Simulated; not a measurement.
# O4Be4La2, LC-ωPBE: a self-consistent calculation at fixed positions

Program: an electronic-structure code (development build), plane waves with its own PAW datasets. The cell is a known structure type with other elements put in, at an estimated volume. It was generated, and needn't be a real material.

## Input

Lengths are in Å, energies in eV and positions fractional. Keys for the starting density, mixing and convergence are left out.

```yaml
crystal:
  lattice:
    - [-2.894095, 2.894095, 3.580061]
    - [2.894095, -2.894095, 3.580061]
    - [2.894095, 2.894095, -3.580061]
  atoms:
    - { symbol: O, position: [0.3312, 0.8312, 0.1624] }
    - { symbol: O, position: [0.8312, 0.6688, 0.5] }
    - { symbol: O, position: [0.6688, 0.1688, 0.8376] }
    - { symbol: O, position: [0.1688, 0.3312, 0.5] }
    - { symbol: Be, position: [0.8794, 0.3794, 0.2588] }
    - { symbol: Be, position: [0.3794, 0.1206, 0.5] }
    - { symbol: Be, position: [0.1206, 0.6206, 0.7412] }
    - { symbol: Be, position: [0.6206, 0.8794, 0.5] }
    - { symbol: La, position: [0.25, 0.25, 0.0] }
    - { symbol: La, position: [0.75, 0.75, 0.0] }
kpoints:
  mp_grid: { grid: [2, 2, 3], shift: [0, 0, 0] }
magnetization:
  spin_polarized: false
scf:
  occupations: { method: cold, width: 0.0388 }
hamiltonian:
  pseudopotentials: { kind: paw }
  xc: lc_wpbe
basis:
  ecutwfc: 420
```

## Result

The hybrid ran on the mesh above. Its free energy and density were then corrected to a 4×4×5 mesh, by adding the change that a PBE run showed between the two meshes.

- Free energy: -15139.2718 eV per cell, -1513.9272 eV per atom (its zero depends on the PAW datasets)
- Valence electrons: 54
- k-points at the start of the run: 6
- Spin: not polarised

Electrons near each atom are the smooth valence density's integral over a sphere (radii in Å: O 0.95, Be 1.31, La 1.40). The spheres may overlap, only waves up to 11 Å⁻¹ are summed, and the values aren't ionic charges.

| Atom | Electrons |
|---|---|
| O 1 | 5.78 |
| O 2 | 5.77 |
| O 3 | 5.78 |
| O 4 | 5.77 |
| Be 5 | 3.27 |
| Be 6 | 3.25 |
| Be 7 | 3.27 |
| Be 8 | 3.25 |
| La 9 | 8.32 |
| La 10 | 8.32 |

Long-wave Fourier components of the smooth valence density, as its integral over the cell times exp(-iG·r), in electrons:

| h k l | d, Å | Re | Im |
|---|---|---|---|
| 0 1 0 | 4.501 | -0.05 | 0.00 |
| 1 0 0 | 4.501 | 0.05 | 0.00 |
| 0 0 1 | 4.093 | 5.18 | 0.00 |
| 1 -1 0 | 4.093 | 5.02 | 0.00 |
| 1 1 -1 | 3.580 | 11.6 | 0.00 |
| 1 -1 1 | 2.894 | -1.23 | 0.00 |
| 1 -1 -1 | 2.894 | -1.23 | 0.00 |
| 0 2 -1 | 2.695 | -10.7 | 0.00 |
| 1 1 0 | 2.695 | -10.9 | 0.00 |
| 1 1 -2 | 2.695 | -10.8 | 0.00 |
| 2 0 -1 | 2.695 | -10.7 | 0.00 |
| 0 1 1 | 2.434 | 10.7 | 0.00 |
| 0 1 -2 | 2.434 | -10.7 | 0.00 |
| 1 0 1 | 2.434 | -10.7 | 0.00 |

This state isn't known to be the ground state.
